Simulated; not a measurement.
# Cu4O8Li2, PBE +U: a self-consistent calculation at fixed positions

Program: an electronic-structure code (development build), plane waves with its own PAW datasets. The cell is a known structure type with other elements put in, at an estimated volume. It was generated, and needn't be a real material.

## Input

Lengths are in Å, energies in eV and positions fractional. Keys for the starting density, mixing and convergence are left out.

```yaml
crystal:
  lattice:
    - [0.0, 5.47246912, 0.0]
    - [3.93131575, -2.73623456, 4.09120328]
    - [2.44117377, 0.0, -4.09120328]
  atoms:
    - { symbol: Cu, position: [0.6153, 0.4974, 0.2698], spin: 1.0 }
    - { symbol: Cu, position: [0.1179, 0.5026, 0.2302], spin: 1.0 }
    - { symbol: Cu, position: [0.3847, 0.5026, 0.7302], spin: 1.0 }
    - { symbol: Cu, position: [0.8821, 0.4974, 0.7698], spin: 1.0 }
    - { symbol: O, position: [0.4762, 0.7044, 0.4824] }
    - { symbol: O, position: [0.7718, 0.2956, 0.0176] }
    - { symbol: O, position: [0.5238, 0.2956, 0.5176] }
    - { symbol: O, position: [0.2282, 0.7044, 0.9824] }
    - { symbol: O, position: [0.2894, 0.3228, 0.0318] }
    - { symbol: O, position: [0.9666, 0.6772, 0.4682] }
    - { symbol: O, position: [0.7106, 0.6772, 0.9682] }
    - { symbol: O, position: [0.0334, 0.3228, 0.5318] }
    - { symbol: Li, position: [0.301, 0.0, 0.75] }
    - { symbol: Li, position: [0.699, 0.0, 0.25] }
kpoints:
  mp_grid: { grid: [4, 4, 4], shift: [0.0, 0.5, 0.0] }
magnetization:
  spin_polarized: true
scf:
  occupations: { method: fermi_dirac, width: 0.0428 }
hamiltonian:
  pseudopotentials: { kind: paw }
  xc: pbe
  hubbard:
    projectors: all-electron-ortho-atomic
    sites: [{ species: Cu, l: d, u: 4.9, j: 0.71 }]
basis:
  ecutwfc: 420
```

## Result

- Free energy: -31431.4764 eV per cell, -2245.1055 eV per atom (its zero depends on the PAW datasets)
- Energy extrapolated to zero smearing: -31431.4641 eV per cell
- Valence electrons: 130
- k-points at the start of the run: 22
- Spin: collinear
- Total spin moment of the cell: about 6.0 μB

Electrons near each atom are the smooth valence density's integral over a sphere (radii in Å: Cu 1.40, O 0.95, Li 1.40). The spheres may overlap, only waves up to 11 Å⁻¹ are summed, and the values aren't ionic charges. The spin moments are the program's own, from other spheres that don't overlap.

| Atom | Electrons | Spin moment, μB |
|---|---|---|
| Cu 1 | 20.22 | 0.72 |
| Cu 2 | 20.22 | 0.72 |
| Cu 3 | 20.22 | 0.72 |
| Cu 4 | 20.22 | 0.72 |
| O 5 | 5.64 | 0.40 |
| O 6 | 5.64 | 0.40 |
| O 7 | 5.64 | 0.40 |
| O 8 | 5.64 | 0.40 |
| O 9 | 5.65 | 0.26 |
| O 10 | 5.65 | 0.26 |
| O 11 | 5.65 | 0.26 |
| O 12 | 5.65 | 0.26 |
| Li 13 | 2.65 | 0.01 |
| Li 14 | 2.65 | 0.01 |

Long-wave Fourier components of the smooth valence density, as its integral over the cell times exp(-iG·r), in electrons:

| h k l | d, Å | Re | Im |
|---|---|---|---|
| 0 1 0 | 5.472 | -79.8 | 0.00 |
| 1 0 0 | 4.895 | -3.08 | 0.00 |
| 1 -1 0 | 4.895 | -3.08 | 0.00 |
| 1 0 -1 | 3.567 | 2.11 | 0.00 |
| 1 -1 1 | 3.567 | -2.11 | 0.00 |
| 1 0 1 | 3.168 | 7.34 | 0.00 |
| 1 -1 -1 | 3.168 | -7.34 | 0.00 |
| 1 1 0 | 3.035 | -0.54 | 0.00 |
| 1 -2 0 | 3.035 | -0.54 | 0.00 |
| 1 1 -1 | 2.836 | -7.71 | 0.00 |
| 1 -2 1 | 2.836 | 7.71 | 0.00 |
| 2 -1 0 | 2.736 | -9.09 | 0.00 |
| 0 2 0 | 2.736 | 34.3 | 0.00 |
| 2 0 0 | 2.447 | 2.96 | 0.00 |

This state isn't known to be the ground state.
